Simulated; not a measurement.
# Bi5InS6O4, r2SCAN: a self-consistent calculation at fixed positions

Program: an electronic-structure code (development build), plane waves with its own PAW datasets. The cell is a crystal's, with a point defect. It was generated, and needn't be a real material.

## Input

Lengths are in Å, energies in eV and positions fractional. Keys for the starting density, mixing and convergence are left out.

```yaml
crystal:
  lattice:
    - [0.016118, 4.049454, -0.004859]
    - [4.035035, 0.016118, 0.003602]
    - [2.006837, 2.05807, -20.905794]
  atoms:
    - { symbol: Bi, position: [0.062029, 0.080841, 0.889271] }
    - { symbol: Bi, position: [0.940292, 0.88151, 0.111798] }
    - { symbol: Bi, position: [0.212367, 0.169648, 0.590359] }
    - { symbol: Bi, position: [0.813998, 0.767957, 0.428307] }
    - { symbol: In, position: [0.33276, 0.394597, 0.243656] }
    - { symbol: Bi, position: [0.56606, 0.619962, 0.767046] }
    - { symbol: S, position: [0.11493, 0.182096, 0.714362] }
    - { symbol: S, position: [0.846935, 0.928966, 0.289174] }
    - { symbol: S, position: [0.269224, 0.340941, 0.422604] }
    - { symbol: S, position: [0.73728, 0.679615, 0.570437] }
    - { symbol: S, position: [0.450754, 0.553887, 0.05484] }
    - { symbol: S, position: [0.537745, 0.534184, 0.959914] }
    - { symbol: O, position: [0.597971, 0.15365, 0.828745] }
    - { symbol: O, position: [0.079657, 0.640151, 0.822025] }
    - { symbol: O, position: [0.415045, 0.935771, 0.166877] }
    - { symbol: O, position: [0.892085, 0.469146, 0.172897] }
kpoints:
  mp_grid: { grid: [5, 5, 1], shift: [0.0, 0.5, 0.5] }
magnetization:
  spin_polarized: false
scf:
  occupations: { method: fermi_dirac }
  lower_state_search: "off"
hamiltonian:
  pseudopotentials: { kind: paw }
  xc: r2scan
basis:
  ecutwfc: 500
```

## Result

- Free energy: -75375.6092 eV per cell, -4710.9756 eV per atom (its zero depends on the PAW datasets)
- Energy extrapolated to zero smearing: -75375.5505 eV per cell
- Valence electrons: 148
- k-points at the start of the run: 13
- Spin: not polarised

Electrons near each atom are the smooth valence density's integral over a sphere (radii in Å: Bi 1.40, In 1.40, S 1.32, O 0.95). The spheres may overlap, only waves up to 11 Å⁻¹ are summed, and the values aren't ionic charges.

| Atom | Electrons |
|---|---|
| Bi 1 | 12.49 |
| Bi 2 | 12.80 |
| Bi 3 | 12.63 |
| Bi 4 | 12.64 |
| In 5 | 11.00 |
| Bi 6 | 12.63 |
| S 7 | 5.28 |
| S 8 | 5.13 |
| S 9 | 5.30 |
| S 10 | 5.26 |
| S 11 | 5.49 |
| S 12 | 5.43 |
| O 13 | 5.65 |
| O 14 | 5.65 |
| O 15 | 5.56 |
| O 16 | 5.66 |

Long-wave Fourier components of the smooth valence density, as its integral over the cell times exp(-iG·r), in electrons:

| h k l | d, Å | Re | Im |
|---|---|---|---|
| 0 0 1 | 20.905 | 8.17 | 2.70 |
| 0 0 2 | 10.453 | -13.8 | -0.59 |
| 0 0 3 | 6.968 | -31.0 | -2.90 |
| 0 0 4 | 5.226 | -13.2 | -1.93 |
| 0 0 5 | 4.181 | 15.9 | -2.89 |
| 1 0 1 | 4.031 | 3.54 | -3.44 |
| 1 0 0 | 4.030 | 8.11 | -3.07 |
| 0 1 0 | 4.017 | 1.07 | 5.47 |
| 0 1 1 | 4.016 | 8.71 | 4.29 |
| 1 0 2 | 3.891 | 0.65 | 4.49 |
| 1 0 -1 | 3.886 | -3.88 | 3.24 |
| 0 1 -1 | 3.878 | -5.70 | 0.98 |
| 0 1 2 | 3.874 | 6.64 | 2.44 |
| 1 0 3 | 3.648 | 15.0 | -1.96 |

This state isn't known to be the ground state.
